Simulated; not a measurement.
# TbBi, r2SCAN: a self-consistent calculation at fixed positions

Program: an electronic-structure code (development build), plane waves with its own PAW datasets. The cell matches entry 9008734 of the Crystallography Open Database, at 0.993 times its volume per atom.

## Input

Lengths are in Å, energies in eV and positions fractional. Keys for the starting density, mixing and convergence are left out.

```yaml
crystal:
  lattice:
    - [0.0, 3.132636, 3.132636]
    - [3.132636, 0.0, 3.132636]
    - [3.132636, 3.132636, 0.0]
  atoms:
    - { symbol: Tb, position: [0.0, 0.0, 0.0] }
    - { symbol: Bi, position: [0.5, 0.5, 0.5] }
kpoints:
  mp_grid: { grid: [5, 5, 5], shift: [0.0, 0.0, 0.0] }
magnetization:
  spin_polarized: false
scf:
  occupations: { method: gaussian, width: 0.0828 }
  lower_state_search: "off"
hamiltonian:
  pseudopotentials: { kind: paw }
  xc: r2scan
basis:
  ecutwfc: 500
```

## Result

- Free energy: -22363.8456 eV per cell, -11181.9228 eV per atom (its zero depends on the PAW datasets)
- Energy extrapolated to zero smearing: -22363.8282 eV per cell
- Valence electrons: 34
- k-points at the start of the run: 10
- Spin: not polarised

Electrons near each atom are the smooth valence density's integral over a sphere (radii in Å: Tb 1.40, Bi 1.40). The spheres may overlap, only waves up to 11 Å⁻¹ are summed, and the values aren't ionic charges.

| Atom | Electrons |
|---|---|
| Tb 1 | 16.78 |
| Bi 2 | 13.13 |

Long-wave Fourier components of the smooth valence density, as its integral over the cell times exp(-iG·r), in electrons:

| h k l | d, Å | Re | Im |
|---|---|---|---|
| 0 0 1 | 3.617 | 3.58 | 0.00 |
| 0 1 0 | 3.617 | 3.58 | 0.00 |
| 1 0 0 | 3.617 | 3.58 | 0.00 |
| 1 1 1 | 3.617 | 3.58 | 0.00 |
| 0 1 1 | 3.133 | 20.2 | 0.00 |
| 1 0 1 | 3.133 | 20.2 | 0.00 |
| 1 1 0 | 3.133 | 20.2 | 0.00 |
| 0 1 -1 | 2.215 | 13.9 | 0.00 |
| 1 0 -1 | 2.215 | 13.9 | 0.00 |
| 1 1 2 | 2.215 | 13.9 | 0.00 |
| 1 2 1 | 2.215 | 13.9 | 0.00 |
| 1 -1 0 | 2.215 | 13.9 | 0.00 |
| 2 1 1 | 2.215 | 13.9 | 0.00 |
| 0 1 2 | 1.889 | 3.34 | 0.00 |

A later search on this cell and these settings reached a state 291 meV per atom lower, so the state above isn't the ground state.
